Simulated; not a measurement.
# Al13, r2SCAN: a self-consistent calculation at fixed positions

Program: an electronic-structure code (development build), plane waves with its own PAW datasets. The cell is a slab in vacuum. It was generated, and needn't be a real material.

## Input

Lengths are in Å, energies in eV and positions fractional. Keys for the starting density, mixing and convergence are left out.

```yaml
crystal:
  lattice:
    - [2.792078, 0.0, 0.0]
    - [1.370477, -2.437622, 0.0]
    - [0.0, 0.0, 44.97411942]
  atoms:
    - { symbol: Al, position: [0.138683, 0.165531, 0.18899759] }
    - { symbol: Al, position: [0.54431, 0.505097, 0.24270511] }
    - { symbol: Al, position: [0.811762, 0.849834, 0.29369195] }
    - { symbol: Al, position: [0.159932, 0.205637, 0.34393924] }
    - { symbol: Al, position: [0.513093, 0.563868, 0.39416046] }
    - { symbol: Al, position: [0.83422, 0.897697, 0.44753453] }
    - { symbol: Al, position: [0.23388, 0.20906, 0.49922087] }
    - { symbol: Al, position: [0.498828, 0.583938, 0.55084387] }
    - { symbol: Al, position: [0.837576, 0.951393, 0.60111352] }
    - { symbol: Al, position: [0.197579, 0.286707, 0.6544522] }
    - { symbol: Al, position: [0.532239, 0.623657, 0.70637791] }
    - { symbol: Al, position: [0.894472, 0.978236, 0.75831387] }
    - { symbol: Al, position: [0.18313, 0.323842, 0.81100241] }
kpoints:
  mp_grid: { grid: [7, 7, 1], shift: [0.0, 0.0, 0.0] }
magnetization:
  spin_polarized: false
scf:
  occupations: { method: fermi_dirac }
  lower_state_search: "off"
hamiltonian:
  pseudopotentials: { kind: paw }
  xc: r2scan
efield:
  axis: 3
  dipole_correction: true
basis:
  ecutwfc: 500
```

## Result

- Free energy: -7024.6893 eV per cell, -540.3607 eV per atom (its zero depends on the PAW datasets)
- Energy extrapolated to zero smearing: -7024.6180 eV per cell
- Valence electrons: 39
- k-points at the start of the run: 25
- Spin: not polarised

Electrons near each atom are the smooth valence density's integral over a sphere (radii in Å: Al 1.40). The spheres may overlap, only waves up to 11 Å⁻¹ are summed, and the values aren't ionic charges.

| Atom | Electrons |
|---|---|
| Al 1 | 2.00 |
| Al 2 | 2.18 |
| Al 3 | 2.24 |
| Al 4 | 2.25 |
| Al 5 | 2.20 |
| Al 6 | 2.17 |
| Al 7 | 2.20 |
| Al 8 | 2.23 |
| Al 9 | 2.20 |
| Al 10 | 2.16 |
| Al 11 | 2.19 |
| Al 12 | 2.18 |
| Al 13 | 2.02 |

Long-wave Fourier components of the smooth valence density, as its integral over the cell times exp(-iG·r), in electrons:

| h k l | d, Å | Re | Im |
|---|---|---|---|
| 0 0 1 | 44.974 | -15.8 | -0.13 |
| 0 0 2 | 22.487 | -8.03 | 0.14 |
| 0 0 3 | 14.991 | -0.22 | 0.09 |
| 0 0 4 | 11.243 | 3.57 | -0.34 |
| 0 0 5 | 8.995 | 2.91 | 0.29 |
| 0 0 6 | 7.496 | 0.44 | -0.07 |
| 0 0 7 | 6.425 | -1.66 | -0.01 |
| 0 0 8 | 5.622 | -1.85 | 0.08 |
| 0 0 9 | 4.997 | -0.37 | -0.26 |
| 0 0 10 | 4.497 | 1.02 | 0.30 |
| 0 0 11 | 4.089 | 1.26 | -0.13 |
| 0 0 12 | 3.748 | 0.34 | 0.01 |
| 0 0 13 | 3.459 | -0.79 | 0.03 |
| 0 0 14 | 3.212 | -0.94 | -0.15 |

This state isn't known to be the ground state.
